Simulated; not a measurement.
# Yb2Fe4, PBE: a self-consistent calculation at fixed positions

Program: an electronic-structure code (development build), plane waves with its own PAW datasets. The cell is strained, with displaced atoms. It was generated, and needn't be a real material.

## Input

Lengths are in Å, energies in eV and positions fractional. Keys for the starting density, mixing and convergence are left out.

```yaml
crystal:
  lattice:
    - [0.024778, 3.692773, 3.699415]
    - [3.582693, 0.067004, 3.657188]
    - [3.694609, 3.762462, -0.044912]
  atoms:
    - { symbol: Yb, position: [0.992421, 0.012277, 0.988617] }
    - { symbol: Yb, position: [0.24527, 0.249946, 0.248967] }
    - { symbol: Fe, position: [0.623423, 0.628501, 0.626257] }
    - { symbol: Fe, position: [0.124503, 0.633146, 0.626078] }
    - { symbol: Fe, position: [0.626717, 0.624461, 0.122669] }
    - { symbol: Fe, position: [0.628412, 0.122878, 0.623468] }
kpoints:
  mp_grid: { grid: [4, 4, 4], shift: [0.5, 0.5, 0.5] }
magnetization:
  spin_polarized: true
scf:
  occupations: { method: fermi_dirac }
hamiltonian:
  pseudopotentials: { kind: paw }
  xc: pbe
basis:
  ecutwfc: 420
```

## Result

- Free energy: -45511.5279 eV per cell, -7585.2547 eV per atom (its zero depends on the PAW datasets)
- Energy extrapolated to zero smearing: -45511.2938 eV per cell
- Valence electrons: 112
- k-points at the start of the run: 32
- Spin: collinear
- Total spin moment of the cell: about 8.6 μB

Electrons near each atom are the smooth valence density's integral over a sphere (radii in Å: Yb 1.40, Fe 1.40). The spheres may overlap, only waves up to 11 Å⁻¹ are summed, and the values aren't ionic charges. The spin moments are the program's own, from other spheres that don't overlap.

| Atom | Electrons | Spin moment, μB |
|---|---|---|
| Yb 1 | 22.19 | 0.18 |
| Yb 2 | 22.18 | 0.17 |
| Fe 3 | 15.63 | 2.15 |
| Fe 4 | 15.64 | 2.19 |
| Fe 5 | 15.61 | 2.23 |
| Fe 6 | 15.67 | 2.14 |

Long-wave Fourier components of the smooth valence density, as its integral over the cell times exp(-iG·r), in electrons:

| h k l | d, Å | Re | Im |
|---|---|---|---|
| 0 0 1 | 4.329 | 0.74 | 1.12 |
| 1 1 1 | 4.259 | -0.51 | 1.52 |
| 1 0 0 | 4.220 | 1.25 | 0.72 |
| 0 1 0 | 4.155 | 1.19 | -1.15 |
| 1 1 0 | 3.700 | 0.47 | -1.11 |
| 1 0 1 | 3.692 | -0.24 | 1.51 |
| 0 1 1 | 3.624 | -1.64 | -0.21 |
| 1 1 2 | 2.636 | 30.0 | 1.88 |
| 1 0 -1 | 2.620 | 30.0 | 0.01 |
| 0 1 -1 | 2.614 | 29.8 | -2.85 |
| 2 1 1 | 2.613 | 29.9 | 2.73 |
| 1 2 1 | 2.559 | 29.5 | -0.68 |
| 1 -1 0 | 2.539 | 29.3 | 2.24 |
| 1 0 2 | 2.252 | 25.5 | 29.1 |

This state isn't known to be the ground state.
